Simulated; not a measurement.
# Na12, a composed functional: a self-consistent calculation at fixed positions

Program: an electronic-structure code (development build), plane waves with its own PAW datasets. The system is an isolated atom, molecule or cluster in a periodic box.

## Input

Lengths are in Å, energies in eV and positions fractional. Keys for the starting density, mixing and convergence are left out.

```yaml
crystal:
  lattice:
    - [17.805381, 0.0, 0.0]
    - [0.0, 17.805381, 0.0]
    - [0.0, 0.0, 17.805381]
  atoms:
    - { symbol: Na, position: [0.5, 0.5, 0.5] }
    - { symbol: Na, position: [0.419561929, 0.639322777, 0.5] }
    - { symbol: Na, position: [0.580438071, 0.360677223, 0.5] }
    - { symbol: Na, position: [0.419561929, 0.360677223, 0.5] }
    - { symbol: Na, position: [0.339123859, 0.5, 0.5] }
    - { symbol: Na, position: [0.660876141, 0.5, 0.5] }
    - { symbol: Na, position: [0.580438071, 0.639322777, 0.5] }
    - { symbol: Na, position: [0.741314212, 0.360677223, 0.5] }
    - { symbol: Na, position: [0.258685788, 0.360677223, 0.5] }
    - { symbol: Na, position: [0.258685788, 0.639322777, 0.5] }
    - { symbol: Na, position: [0.5, 0.778645554, 0.5] }
    - { symbol: Na, position: [0.5, 0.221354446, 0.5] }
kpoints:
  mp_grid: { grid: [1, 1, 1], shift: [0.0, 0.0, 0.0] }
magnetization:
  spin_polarized: false
scf:
  occupations: { method: fermi_dirac }
  lower_state_search: "off"
hamiltonian:
  pseudopotentials: { kind: paw }
  xc:
    exchange: { pbe: { weight: 1.0, kappa: 0.753, mu: 0.2289 } }
    correlation: pbe
basis:
  ecutwfc: 420
```

## Result

- Free energy: -17837.6620 eV per cell, -1486.4718 eV per atom (its zero depends on the PAW datasets)
- Energy extrapolated to zero smearing: -17837.5958 eV per cell
- Valence electrons: 108
- k-points at the start of the run: 1
- Spin: not polarised

Electrons near each atom are the smooth valence density's integral over a sphere (radii in Å: Na 1.40). The spheres may overlap, only waves up to 11 Å⁻¹ are summed, and the values aren't ionic charges.

| Atom | Electrons |
|---|---|
| Na 1 | 8.42 |
| Na 2 | 8.36 |
| Na 3 | 8.36 |
| Na 4 | 8.37 |
| Na 5 | 8.36 |
| Na 6 | 8.33 |
| Na 7 | 8.33 |
| Na 8 | 8.26 |
| Na 9 | 8.27 |
| Na 10 | 8.25 |
| Na 11 | 8.26 |
| Na 12 | 8.25 |

Long-wave Fourier components of the smooth valence density, as its integral over the cell times exp(-iG·r), in electrons:

| h k l | d, Å | Re | Im |
|---|---|---|---|
| 0 0 1 | 17.805 | -106 | 0.00 |
| 0 1 0 | 17.805 | -63.4 | -6.83 |
| 1 0 0 | 17.805 | -68.6 | -8.88 |
| 0 1 1 | 12.590 | 62.6 | 6.73 |
| 0 1 -1 | 12.590 | 62.6 | 6.73 |
| 1 0 1 | 12.590 | 67.7 | 8.76 |
| 1 0 -1 | 12.590 | 67.7 | 8.76 |
| 1 1 0 | 12.590 | 42.3 | 6.02 |
| 1 -1 0 | 12.590 | 29.0 | 5.25 |
| 1 1 1 | 10.280 | -41.7 | -5.94 |
| 1 1 -1 | 10.280 | -41.7 | -5.94 |
| 1 -1 1 | 10.280 | -28.6 | -5.18 |
| 1 -1 -1 | 10.280 | -28.6 | -5.18 |
| 0 0 2 | 8.903 | 102 | 0.00 |

This state isn't known to be the ground state.
